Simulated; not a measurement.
# In4As4Ca2, PBE: a self-consistent calculation at fixed positions

Program: an electronic-structure code (development build), plane waves with its own PAW datasets. The cell is strained, with displaced atoms. It was generated, and needn't be a real material.

## Input

Lengths are in Å, energies in eV and positions fractional. Keys for the starting density, mixing and convergence are left out.

```yaml
crystal:
  lattice:
    - [4.100135, -0.023852, 0.015215]
    - [-2.070724, 3.599533, -0.025957]
    - [0.065018, -0.090539, 17.498206]
  atoms:
    - { symbol: In, position: [0.320756, 0.663006, 0.17172] }
    - { symbol: In, position: [0.657854, 0.330323, 0.674813] }
    - { symbol: In, position: [0.345737, 0.66529, 0.327226] }
    - { symbol: In, position: [0.662578, 0.346175, 0.825927] }
    - { symbol: As, position: [0.327525, 0.653202, 0.607813] }
    - { symbol: As, position: [0.656636, 0.339485, 0.101509] }
    - { symbol: As, position: [0.355205, 0.66119, 0.899403] }
    - { symbol: As, position: [0.661618, 0.326, 0.400244] }
    - { symbol: Ca, position: [0.001781, 0.013753, 0.00107] }
    - { symbol: Ca, position: [0.008623, 0.002122, 0.49877] }
kpoints:
  mp_grid: { grid: [5, 5, 1], shift: [0.5, 0.5, 0.0] }
magnetization:
  spin_polarized: false
scf:
  occupations: { method: fermi_dirac }
  lower_state_search: "off"
hamiltonian:
  pseudopotentials: { kind: paw }
  xc: pbe
basis:
  ecutwfc: 420
```

## Result

- Free energy: -45455.2400 eV per cell, -4545.5240 eV per atom (its zero depends on the PAW datasets)
- Energy extrapolated to zero smearing: -45455.2358 eV per cell
- Valence electrons: 132
- k-points at the start of the run: 13
- Spin: not polarised

Electrons near each atom are the smooth valence density's integral over a sphere (radii in Å: In 1.40, As 1.40, Ca 1.40). The spheres may overlap, only waves up to 11 Å⁻¹ are summed, and the values aren't ionic charges.

| Atom | Electrons |
|---|---|
| In 1 | 11.52 |
| In 2 | 11.56 |
| In 3 | 11.49 |
| In 4 | 11.53 |
| As 5 | 14.20 |
| As 6 | 14.21 |
| As 7 | 14.19 |
| As 8 | 14.20 |
| Ca 9 | 8.48 |
| Ca 10 | 8.46 |

Long-wave Fourier components of the smooth valence density, as its integral over the cell times exp(-iG·r), in electrons:

| h k l | d, Å | Re | Im |
|---|---|---|---|
| 0 0 1 | 17.497 | 0.44 | 0.56 |
| 0 0 2 | 8.749 | 6.68 | -0.42 |
| 0 0 3 | 5.832 | 1.22 | -1.92 |
| 0 0 4 | 4.374 | -40.2 | 2.38 |
| 0 1 0 | 3.587 | -29.0 | -1.24 |
| 1 -1 0 | 3.577 | -22.7 | 0.40 |
| 1 0 0 | 3.542 | -29.4 | -0.63 |
| 0 1 -1 | 3.521 | -4.03 | 1.94 |
| 1 -1 1 | 3.513 | 4.32 | 1.86 |
| 0 1 1 | 3.507 | 2.30 | -0.60 |
| 0 0 5 | 3.499 | -0.67 | -2.12 |
| 1 -1 -1 | 3.497 | -1.22 | -0.52 |
| 1 0 1 | 3.473 | -4.46 | -0.50 |
| 1 0 -1 | 3.471 | 2.38 | 1.27 |

This state isn't known to be the ground state.
